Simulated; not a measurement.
# BiBa2Sb2, a composed functional: a self-consistent calculation at fixed positions

Program: an electronic-structure code (development build), plane waves with its own PAW datasets. The cell is a known structure type with other elements put in, at an estimated volume, with no exact symmetry. It was generated, and needn't be a real material.

## Input

Lengths are in Å, energies in eV and positions fractional. Keys for the starting density, mixing and convergence are left out.

```yaml
crystal:
  lattice:
    - [-2.49237795, 3.91225677, 4.69618951]
    - [4.85893855, -0.05263852, -0.02016034]
    - [2.40811743, 3.98237796, -4.79151882]
  atoms:
    - { symbol: Bi, position: [0.014602, 0.033655, 0.972389] }
    - { symbol: Ba, position: [0.717274, 0.167574, 0.300126] }
    - { symbol: Ba, position: [0.232776, 0.785888, 0.723152] }
    - { symbol: Sb, position: [0.683799, 0.470696, 0.658732] }
    - { symbol: Sb, position: [0.269467, 0.486261, 0.314091] }
kpoints:
  mp_grid: { grid: [3, 4, 3], shift: [0.0, 0.5, 0.5] }
magnetization:
  spin_polarized: false
scf:
  occupations: { method: cold, width: 0.1395 }
  lower_state_search: "off"
hamiltonian:
  pseudopotentials: { kind: paw }
  xc: { exchange: { rpbe: 0.46, pbe: 0.54 }, correlation: lyp }
basis:
  ecutwfc: 420
```

## Result

- Free energy: -37258.0830 eV per cell, -7451.6166 eV per atom (its zero depends on the PAW datasets)
- Energy extrapolated to zero smearing: -37258.0817 eV per cell
- Valence electrons: 65
- k-points at the start of the run: 18
- Spin: not polarised

Electrons near each atom are the smooth valence density's integral over a sphere (radii in Å: Bi 1.40, Ba 1.40, Sb 1.40). The spheres may overlap, only waves up to 11 Å⁻¹ are summed, and the values aren't ionic charges.

| Atom | Electrons |
|---|---|
| Bi 1 | 12.87 |
| Ba 2 | 7.40 |
| Ba 3 | 7.44 |
| Sb 4 | 13.19 |
| Sb 5 | 13.16 |

Long-wave Fourier components of the smooth valence density, as its integral over the cell times exp(-iG·r), in electrons:

| h k l | d, Å | Re | Im |
|---|---|---|---|
| 0 0 1 | 6.138 | -3.25 | 1.44 |
| 1 0 0 | 5.987 | 5.01 | -2.25 |
| 1 0 -1 | 4.733 | 22.5 | -4.22 |
| 1 -1 -1 | 4.338 | -12.1 | 0.98 |
| 0 1 0 | 4.306 | -7.98 | -4.72 |
| 1 -1 0 | 4.178 | 5.08 | 1.19 |
| 0 1 1 | 4.098 | 11.0 | 1.32 |
| 1 0 1 | 3.946 | 4.74 | -2.02 |
| 0 1 -1 | 3.141 | 21.4 | -1.37 |
| 1 -1 -2 | 3.130 | 27.7 | -2.75 |
| 2 -1 -1 | 3.123 | 15.2 | 0.57 |
| 0 0 2 | 3.069 | -8.71 | 1.92 |
| 1 1 0 | 3.067 | 19.3 | 1.10 |
| 2 0 0 | 2.994 | -13.4 | -7.96 |

This state isn't known to be the ground state.
